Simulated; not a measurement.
# IMg, r2SCAN: a self-consistent calculation at fixed positions

Program: an electronic-structure code (development build), plane waves with its own PAW datasets. The cell is a known structure type with other elements put in, at an estimated volume. It was generated, and needn't be a real material.

## Input

Lengths are in Å, energies in eV and positions fractional. Keys for the starting density, mixing and convergence are left out.

```yaml
crystal:
  lattice:
    - [4.191172, 0.0, 0.0]
    - [0.0, 4.191172, 0.0]
    - [0.0, 0.0, 4.191172]
  atoms:
    - { symbol: I, position: [0.5, 0.5, 0.5] }
    - { symbol: Mg, position: [0.0, 0.0, 0.0] }
kpoints:
  mp_grid: { grid: [4, 4, 4], shift: [0.5, 0.5, 0.5] }
magnetization:
  spin_polarized: false
scf:
  occupations: { method: fermi_dirac }
  lower_state_search: "off"
hamiltonian:
  pseudopotentials: { kind: paw }
  xc: r2scan
basis:
  ecutwfc: 500
```

## Result

- Free energy: -9454.7237 eV per cell, -4727.3618 eV per atom (its zero depends on the PAW datasets)
- Energy extrapolated to zero smearing: -9454.7039 eV per cell
- Valence electrons: 27
- k-points at the start of the run: 4
- Spin: not polarised

Electrons near each atom are the smooth valence density's integral over a sphere (radii in Å: I 1.40, Mg 1.40). The spheres may overlap, only waves up to 11 Å⁻¹ are summed, and the values aren't ionic charges.

| Atom | Electrons |
|---|---|
| I 1 | 15.01 |
| Mg 2 | 8.55 |

Long-wave Fourier components of the smooth valence density, as its integral over the cell times exp(-iG·r), in electrons:

| h k l | d, Å | Re | Im |
|---|---|---|---|
| 0 0 1 | 4.191 | -4.85 | 0.00 |
| 0 1 0 | 4.191 | -4.85 | 0.00 |
| 1 0 0 | 4.191 | -4.85 | 0.00 |
| 0 1 1 | 2.964 | 16.9 | 0.00 |
| 0 1 -1 | 2.964 | 16.9 | 0.00 |
| 1 0 1 | 2.964 | 16.9 | 0.00 |
| 1 0 -1 | 2.964 | 16.9 | 0.00 |
| 1 1 0 | 2.964 | 16.9 | 0.00 |
| 1 -1 0 | 2.964 | 16.9 | 0.00 |
| 1 1 1 | 2.420 | -1.70 | 0.00 |
| 1 1 -1 | 2.420 | -1.70 | 0.00 |
| 1 -1 1 | 2.420 | -1.70 | 0.00 |
| 1 -1 -1 | 2.420 | -1.70 | 0.00 |
| 0 0 2 | 2.096 | 12.7 | 0.00 |

This state isn't known to be the ground state.
